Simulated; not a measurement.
# Al2HgSe4, a composed functional: a self-consistent calculation at fixed positions

Program: an electronic-structure code (development build), plane waves with its own PAW datasets. The cell is strained, with displaced atoms. It was generated, and needn't be a real material.

## Input

Lengths are in Å, energies in eV and positions fractional. Keys for the starting density, mixing and convergence are left out.

```yaml
crystal:
  lattice:
    - [0.084165, 5.801414, 0.100984]
    - [5.683715, 0.084165, 0.003733]
    - [2.880428, 2.847786, -5.297342]
  atoms:
    - { symbol: Al, position: [0.749439, 0.21371, 0.502298] }
    - { symbol: Hg, position: [0.017432, 0.995465, 0.993181] }
    - { symbol: Se, position: [0.419753, 0.424504, 0.710467] }
    - { symbol: Se, position: [0.591369, 0.156812, 0.263603] }
    - { symbol: Se, position: [0.882095, 0.887083, 0.715691] }
    - { symbol: Se, position: [0.11106, 0.588044, 0.30352] }
    - { symbol: Al, position: [0.499043, 0.501372, 0.995828] }
kpoints:
  mp_grid: { grid: [4, 4, 4], shift: [0.5, 0.0, 0.5] }
magnetization:
  spin_polarized: false
scf:
  occupations: { method: gaussian, width: 0.0876 }
  lower_state_search: "off"
hamiltonian:
  pseudopotentials: { kind: paw }
  xc: { exchange: pbe, correlation: pbe }
basis:
  ecutwfc: 420
```

## Result

- Free energy: -36768.6872 eV per cell, -5252.6696 eV per atom (its zero depends on the PAW datasets)
- Energy extrapolated to zero smearing: -36768.6872 eV per cell
- Valence electrons: 90
- k-points at the start of the run: 32
- Spin: not polarised

Electrons near each atom are the smooth valence density's integral over a sphere (radii in Å: Al 1.40, Hg 1.40, Se 1.40). The spheres may overlap, only waves up to 11 Å⁻¹ are summed, and the values aren't ionic charges.

| Atom | Electrons |
|---|---|
| Al 1 | 2.56 |
| Hg 2 | 18.60 |
| Se 3 | 15.11 |
| Se 4 | 15.27 |
| Se 5 | 15.26 |
| Se 6 | 15.08 |
| Al 7 | 2.32 |

Long-wave Fourier components of the smooth valence density, as its integral over the cell times exp(-iG·r), in electrons:

| h k l | d, Å | Re | Im |
|---|---|---|---|
| 0 0 1 | 5.347 | 4.66 | 0.85 |
| 1 0 0 | 5.173 | 12.1 | 1.05 |
| 1 0 1 | 5.023 | 9.75 | -0.97 |
| 0 1 0 | 5.019 | 9.45 | -2.61 |
| 0 1 1 | 5.016 | 11.4 | 2.67 |
| 1 1 1 | 4.119 | 15.9 | 1.17 |
| 1 -1 0 | 4.000 | 16.0 | -4.30 |
| 1 1 0 | 3.304 | 18.8 | 42.8 |
| 1 -1 -1 | 3.240 | 17.4 | -46.3 |
| 1 1 2 | 3.224 | 11.1 | -44.0 |
| 1 -1 1 | 3.167 | 9.81 | 41.2 |
| 1 0 -1 | 3.085 | 13.6 | -0.71 |
| 0 1 -1 | 3.020 | 20.9 | -2.70 |
| 0 1 2 | 3.019 | 13.1 | -0.14 |

This state isn't known to be the ground state.
